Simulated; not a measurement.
# Au2Rb2Se2, a composed functional: a self-consistent calculation at fixed positions

Program: an electronic-structure code (development build), plane waves with its own PAW datasets. The cell is a known structure type with other elements put in, at an estimated volume, with no exact symmetry. It was generated, and needn't be a real material.

## Input

Lengths are in Å, energies in eV and positions fractional. Keys for the starting density, mixing and convergence are left out.

```yaml
crystal:
  lattice:
    - [3.60789011, 4.21922399, 0.01847255]
    - [3.35417002, -4.01270423, -0.03276517]
    - [0.01421276, -0.04147277, -6.82043489]
  atoms:
    - { symbol: Au, position: [0.998762, 0.980331, 0.94987] }
    - { symbol: Au, position: [0.012247, 0.003433, 0.515309] }
    - { symbol: Rb, position: [0.384779, 0.646601, 0.762806] }
    - { symbol: Rb, position: [0.60262, 0.349091, 0.255009] }
    - { symbol: Se, position: [0.799279, 0.196137, 0.731665] }
    - { symbol: Se, position: [0.189791, 0.798565, 0.25496] }
kpoints:
  mp_grid: { grid: [4, 4, 3], shift: [0.5, 0.5, 0.5] }
magnetization:
  spin_polarized: false
scf:
  occupations: { method: fermi_dirac }
  lower_state_search: "off"
hamiltonian:
  pseudopotentials: { kind: paw }
  xc: { exchange: { pbe: 0.23, slater: 0.77 }, correlation: lyp }
basis:
  ecutwfc: 420
```

## Result

- Free energy: -42758.9252 eV per cell, -7126.4875 eV per atom (its zero depends on the PAW datasets)
- Energy extrapolated to zero smearing: -42758.9252 eV per cell
- Valence electrons: 88
- k-points at the start of the run: 24
- Spin: not polarised

Electrons near each atom are the smooth valence density's integral over a sphere (radii in Å: Au 1.40, Rb 1.40, Se 1.40). The spheres may overlap, only waves up to 11 Å⁻¹ are summed, and the values aren't ionic charges.

| Atom | Electrons |
|---|---|
| Au 1 | 17.96 |
| Au 2 | 18.04 |
| Rb 3 | 7.44 |
| Rb 4 | 7.43 |
| Se 5 | 15.47 |
| Se 6 | 15.09 |

Long-wave Fourier components of the smooth valence density, as the integral over the cell of the density times exp(-iG·r), in electrons:

| h k l | d, Å | Re | Im |
|---|---|---|---|
| 0 0 1 | 6.820 | -2.56 | 6.81 |
| 1 0 0 | 5.474 | 31.5 | -1.25 |
| 0 1 0 | 5.157 | 32.8 | 1.69 |
| 1 0 -1 | 4.279 | 15.6 | -5.67 |
| 1 0 1 | 4.259 | -18.4 | 5.20 |
| 0 1 1 | 4.136 | 13.1 | 9.69 |
| 1 -1 0 | 4.110 | 7.97 | -2.85 |
| 0 1 -1 | 4.091 | -16.1 | -2.57 |
| 1 -1 -1 | 3.540 | 24.8 | -5.67 |
| 1 -1 1 | 3.501 | -23.2 | 4.10 |
| 1 1 0 | 3.476 | 58.9 | 2.12 |
| 0 0 2 | 3.410 | -9.73 | 4.29 |
| 1 1 1 | 3.103 | 0.26 | 7.38 |
| 1 1 -1 | 3.091 | -4.18 | -2.42 |

This state isn't known to be the ground state.
